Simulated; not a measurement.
# Te8Cd2Al4, a composed functional: a self-consistent calculation at fixed positions

Program: an electronic-structure code (development build), plane waves with its own PAW datasets. The cell is a slab in vacuum. It was generated, and needn't be a real material.

## Input

Lengths are in Å, energies in eV and positions fractional. Keys for the starting density, mixing and convergence are left out.

```yaml
crystal:
  lattice:
    - [5.909826, 0.0, 0.0]
    - [2.938783, -6.68702, 0.0]
    - [0.0, 0.0, 18.320237]
  atoms:
    - { symbol: Te, position: [0.245506, 0.996422, 0.177229] }
    - { symbol: Te, position: [0.053201, 0.383051, 0.470283] }
    - { symbol: Te, position: [0.553755, 0.397211, 0.109637] }
    - { symbol: Te, position: [0.349678, 0.784137, 0.39233] }
    - { symbol: Te, position: [0.856011, 0.794239, 0.034949] }
    - { symbol: Te, position: [0.64592, 0.181405, 0.328388] }
    - { symbol: Te, position: [0.939765, 0.590213, 0.255268] }
    - { symbol: Te, position: [0.754005, 0.986855, 0.543335] }
    - { symbol: Cd, position: [0.943997, 0.099726, 0.070771] }
    - { symbol: Cd, position: [0.756049, 0.49186, 0.359815] }
    - { symbol: Al, position: [0.659845, 0.695211, 0.149187] }
    - { symbol: Al, position: [0.453767, 0.082429, 0.432792] }
    - { symbol: Al, position: [0.354292, 0.295271, 0.21711] }
    - { symbol: Al, position: [0.147571, 0.694067, 0.507695] }
kpoints:
  mp_grid: { grid: [4, 3, 1], shift: [0.5, 0.0, 0.0] }
magnetization:
  spin_polarized: false
scf:
  occupations: { method: fermi_dirac }
  lower_state_search: "off"
hamiltonian:
  pseudopotentials: { kind: paw }
  xc: { exchange: r2scan, correlation: pbesol }
basis:
  ecutwfc: 500
```

## Result

- Free energy: -74762.4619 eV per cell, -5340.1759 eV per atom (its zero depends on the PAW datasets)
- Energy extrapolated to zero smearing: -74762.4304 eV per cell
- Valence electrons: 180
- k-points at the start of the run: 6
- Spin: not polarised

Electrons near each atom are the smooth valence density's integral over a sphere (radii in Å: Te 1.40, Cd 1.40, Al 1.40). The spheres may overlap, only waves up to 11 Å⁻¹ are summed, and the values aren't ionic charges.

| Atom | Electrons |
|---|---|
| Te 1 | 14.31 |
| Te 2 | 14.28 |
| Te 3 | 14.33 |
| Te 4 | 14.28 |
| Te 5 | 14.21 |
| Te 6 | 14.34 |
| Te 7 | 14.42 |
| Te 8 | 14.21 |
| Cd 9 | 18.93 |
| Cd 10 | 19.13 |
| Al 11 | 2.17 |
| Al 12 | 2.19 |
| Al 13 | 2.11 |
| Al 14 | 1.89 |

Long-wave Fourier components of the smooth valence density, as the integral over the cell of the density times exp(-iG·r), in electrons:

| h k l | d, Å | Re | Im |
|---|---|---|---|
| 0 0 1 | 18.320 | -14.2 | -95.5 |
| 0 0 2 | 9.160 | 23.5 | -4.95 |
| 0 1 0 | 6.687 | 3.85 | -4.91 |
| 0 1 1 | 6.282 | 11.1 | 13.2 |
| 0 1 -1 | 6.282 | 21.7 | -11.0 |
| 0 0 3 | 6.107 | 5.40 | -39.0 |
| 1 0 0 | 5.410 | 19.9 | 37.1 |
| 0 1 2 | 5.401 | 10.3 | -30.8 |
| 0 1 -2 | 5.401 | 24.1 | 32.4 |
| 1 1 0 | 5.401 | 8.43 | -6.03 |
| 1 0 1 | 5.189 | 20.8 | -3.08 |
| 1 0 -1 | 5.189 | -2.58 | 0.89 |
| 1 1 1 | 5.180 | 0.64 | -0.89 |
| 1 1 -1 | 5.180 | 39.8 | 14.7 |

This state isn't known to be the ground state.
